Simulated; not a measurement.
# Si2K2O2, r2SCAN: a self-consistent calculation at fixed positions

Program: an electronic-structure code (development build), plane waves with its own PAW datasets. The cell is a known structure type with other elements put in, then strained and with its atoms displaced. It was generated, and needn't be a real material.

## Input

Lengths are in Å, energies in eV and positions fractional. Keys for the starting density, mixing and convergence are left out.

```yaml
crystal:
  lattice:
    - [-0.072369, 3.377742, 0.121761]
    - [6.118851, -1.817481, -0.037369]
    - [1.665548, -0.238352, -5.515925]
  atoms:
    - { symbol: Si, position: [0.428656, 0.713308, 0.908309] }
    - { symbol: Si, position: [0.648828, 0.263479, 0.136577] }
    - { symbol: K, position: [0.062971, 0.177371, 0.704657] }
    - { symbol: K, position: [0.880889, 0.757375, 0.272642] }
    - { symbol: O, position: [0.762433, 0.489304, 0.842858] }
    - { symbol: O, position: [0.194262, 0.495154, 0.271954] }
kpoints:
  mp_grid: { grid: [6, 3, 3], shift: [0.5, 0.0, 0.5] }
magnetization:
  spin_polarized: false
scf:
  occupations: { method: fermi_dirac }
  lower_state_search: "off"
hamiltonian:
  pseudopotentials: { kind: paw }
  xc: r2scan
basis:
  ecutwfc: 500
```

## Result

- Free energy: -5497.1867 eV per cell, -916.1978 eV per atom (its zero depends on the PAW datasets)
- Energy extrapolated to zero smearing: -5497.1438 eV per cell
- Valence electrons: 38
- k-points at the start of the run: 27
- Spin: not polarised

Electrons near each atom are the smooth valence density's integral over a sphere (radii in Å: Si 1.40, K 1.40, O 0.95). The spheres may overlap, only waves up to 11 Å⁻¹ are summed, and the values aren't ionic charges.

| Atom | Electrons |
|---|---|
| Si 1 | 2.98 |
| Si 2 | 3.26 |
| K 3 | 7.92 |
| K 4 | 8.13 |
| O 5 | 5.63 |
| O 6 | 5.59 |

Long-wave Fourier components of the smooth valence density, as its integral over the cell times exp(-iG·r), in electrons:

| h k l | d, Å | Re | Im |
|---|---|---|---|
| 0 1 0 | 5.829 | -8.35 | 0.17 |
| 0 0 1 | 5.511 | 3.18 | -1.78 |
| 0 1 1 | 4.730 | 6.28 | 4.26 |
| 0 1 -1 | 3.535 | -11.6 | -2.10 |
| 1 -1 0 | 3.253 | 4.61 | 0.02 |
| 1 0 0 | 3.219 | 9.07 | 2.24 |
| 1 -1 -1 | 3.006 | -2.71 | -4.40 |
| 0 2 1 | 2.945 | 5.98 | 2.59 |
| 0 2 0 | 2.914 | -0.90 | -2.80 |
| 0 1 2 | 2.819 | -1.05 | -6.55 |
| 1 0 1 | 2.790 | -4.66 | 2.69 |
| 1 0 -1 | 2.769 | -0.51 | 3.57 |
| 0 0 2 | 2.756 | -14.1 | 3.84 |
| 1 -1 1 | 2.635 | -1.23 | -1.78 |

This state isn't known to be the ground state.
